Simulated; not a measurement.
# ZnTl2Cl6, r2SCAN: a self-consistent calculation at fixed positions

Program: an electronic-structure code (development build), plane waves with its own PAW datasets. The cell is a known structure type with other elements put in, then strained and with its atoms displaced. It was generated, and needn't be a real material.

## Input

Lengths are in Å, energies in eV and positions fractional. Keys for the starting density, mixing and convergence are left out.

```yaml
crystal:
  lattice:
    - [-0.183924, 4.882922, 4.938122]
    - [4.672409, -0.112638, 4.866836]
    - [4.521166, 4.660394, 0.038604]
  atoms:
    - { symbol: Zn, position: [0.017137, 0.989028, 0.019487] }
    - { symbol: Tl, position: [0.22875, 0.274623, 0.252244] }
    - { symbol: Tl, position: [0.75449, 0.750792, 0.74648] }
    - { symbol: Cl, position: [0.761799, 0.237095, 0.219983] }
    - { symbol: Cl, position: [0.243395, 0.748217, 0.246593] }
    - { symbol: Cl, position: [0.237683, 0.754745, 0.77537] }
    - { symbol: Cl, position: [0.755828, 0.236428, 0.774863] }
    - { symbol: Cl, position: [0.239516, 0.22681, 0.760129] }
    - { symbol: Cl, position: [0.776249, 0.76105, 0.208224] }
kpoints:
  mp_grid: { grid: [3, 3, 4], shift: [0.5, 0.0, 0.5] }
magnetization:
  spin_polarized: false
scf:
  occupations: { method: fermi_dirac, width: 0.0204 }
  lower_state_search: "off"
hamiltonian:
  pseudopotentials: { kind: paw }
  xc: r2scan
basis:
  ecutwfc: 500
```

## Result

- Free energy: -32750.7728 eV per cell, -3638.9748 eV per atom (its zero depends on the PAW datasets)
- Energy extrapolated to zero smearing: -32750.7625 eV per cell
- Valence electrons: 80
- k-points at the start of the run: 18
- Spin: not polarised

Electrons near each atom are the smooth valence density's integral over a sphere (radii in Å: Zn 1.40, Tl 1.40, Cl 1.28). The spheres may overlap, only waves up to 11 Å⁻¹ are summed, and the values aren't ionic charges.

| Atom | Electrons |
|---|---|
| Zn 1 | 11.97 |
| Tl 2 | 11.07 |
| Tl 3 | 11.07 |
| Cl 4 | 6.22 |
| Cl 5 | 6.23 |
| Cl 6 | 6.17 |
| Cl 7 | 6.13 |
| Cl 8 | 6.21 |
| Cl 9 | 6.19 |

Long-wave Fourier components of the smooth valence density, as its integral over the cell times exp(-iG·r), in electrons:

| h k l | d, Å | Re | Im |
|---|---|---|---|
| 1 0 0 | 5.724 | 14.8 | -1.14 |
| 0 1 0 | 5.615 | 11.2 | 0.95 |
| 1 1 1 | 5.433 | 14.0 | -1.55 |
| 0 0 1 | 5.378 | 14.7 | -1.11 |
| 1 1 0 | 4.882 | 1.45 | 1.09 |
| 1 0 1 | 4.818 | 1.10 | -2.03 |
| 0 1 1 | 4.680 | 1.64 | 1.73 |
| 1 -1 0 | 3.482 | 16.1 | 0.32 |
| 2 1 1 | 3.468 | 16.1 | -1.78 |
| 0 1 -1 | 3.392 | 16.2 | 0.04 |
| 1 0 -1 | 3.388 | 16.7 | 2.71 |
| 1 2 1 | 3.369 | 16.3 | -3.68 |
| 1 1 2 | 3.245 | 15.8 | -1.06 |
| 2 0 1 | 2.980 | 5.08 | -2.87 |

This state isn't known to be the ground state.
